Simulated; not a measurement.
# Mg2Ti2O6, LDA: a self-consistent calculation at fixed positions

Program: an electronic-structure code (development build), plane waves with its own PAW datasets. The cell is strained, with displaced atoms. It was generated, and needn't be a real material.

## Input

Lengths are in Å, energies in eV and positions fractional. Keys for the starting density, mixing and convergence are left out.

```yaml
crystal:
  lattice:
    - [2.582037, 4.462299, 0.050471]
    - [-2.425087, 4.371684, 0.017332]
    - [-2.447028, 1.462902, 4.650971]
  atoms:
    - { symbol: Mg, position: [0.357061, 0.288998, 0.063209] }
    - { symbol: Mg, position: [0.647761, 0.707456, 0.925884] }
    - { symbol: Ti, position: [0.142215, 0.711323, 0.431529] }
    - { symbol: Ti, position: [0.856705, 0.289875, 0.57141] }
    - { symbol: O, position: [0.572577, 0.225288, 0.747808] }
    - { symbol: O, position: [0.206303, 0.8408, 0.739378] }
    - { symbol: O, position: [0.966461, 0.47988, 0.740297] }
    - { symbol: O, position: [0.425276, 0.795194, 0.254012] }
    - { symbol: O, position: [0.765489, 0.174358, 0.253605] }
    - { symbol: O, position: [0.051433, 0.506574, 0.27581] }
kpoints:
  mp_grid: { grid: [4, 5, 4], shift: [0.0, 0.5, 0.0] }
magnetization:
  spin_polarized: false
scf:
  occupations: { method: fermi_dirac }
  lower_state_search: "off"
hamiltonian:
  pseudopotentials: { kind: paw }
  xc: lda
basis:
  ecutwfc: 420
```

## Result

- Free energy: -12050.7321 eV per cell, -1205.0732 eV per atom (its zero depends on the PAW datasets)
- Energy extrapolated to zero smearing: -12050.7321 eV per cell
- Valence electrons: 80
- k-points at the start of the run: 42
- Spin: not polarised

Electrons near each atom are the smooth valence density's integral over a sphere (radii in Å: Mg 1.40, Ti 1.40, O 0.95). The spheres may overlap, only waves up to 11 Å⁻¹ are summed, and the values aren't ionic charges.

| Atom | Electrons |
|---|---|
| Mg 1 | 9.68 |
| Mg 2 | 9.42 |
| Ti 3 | 12.24 |
| Ti 4 | 12.40 |
| O 5 | 5.76 |
| O 6 | 5.76 |
| O 7 | 5.76 |
| O 8 | 5.74 |
| O 9 | 5.73 |
| O 10 | 5.76 |

Long-wave Fourier components of the smooth valence density, as the integral over the cell of the density times exp(-iG·r), in electrons:

| h k l | d, Å | Re | Im |
|---|---|---|---|
| 0 0 1 | 4.655 | -3.62 | 0.69 |
| 1 0 0 | 4.239 | 3.92 | -0.27 |
| 1 1 0 | 4.191 | 3.48 | 0.44 |
| 0 1 1 | 4.095 | 3.88 | -1.13 |
| 1 1 1 | 3.757 | -9.38 | 0.45 |
| 1 0 -1 | 3.705 | -11.0 | -0.54 |
| 0 1 0 | 3.660 | -10.6 | -0.87 |
| 1 0 1 | 2.766 | -22.7 | 1.12 |
| 1 1 -1 | 2.719 | -20.8 | -0.19 |
| 0 1 2 | 2.703 | -21.7 | -1.01 |
| 2 1 0 | 2.577 | 12.9 | 0.34 |
| 1 -1 -1 | 2.502 | 13.9 | -1.58 |
| 1 2 1 | 2.498 | 15.9 | 0.41 |
| 1 1 2 | 2.377 | -2.58 | -1.04 |

This state isn't known to be the ground state.
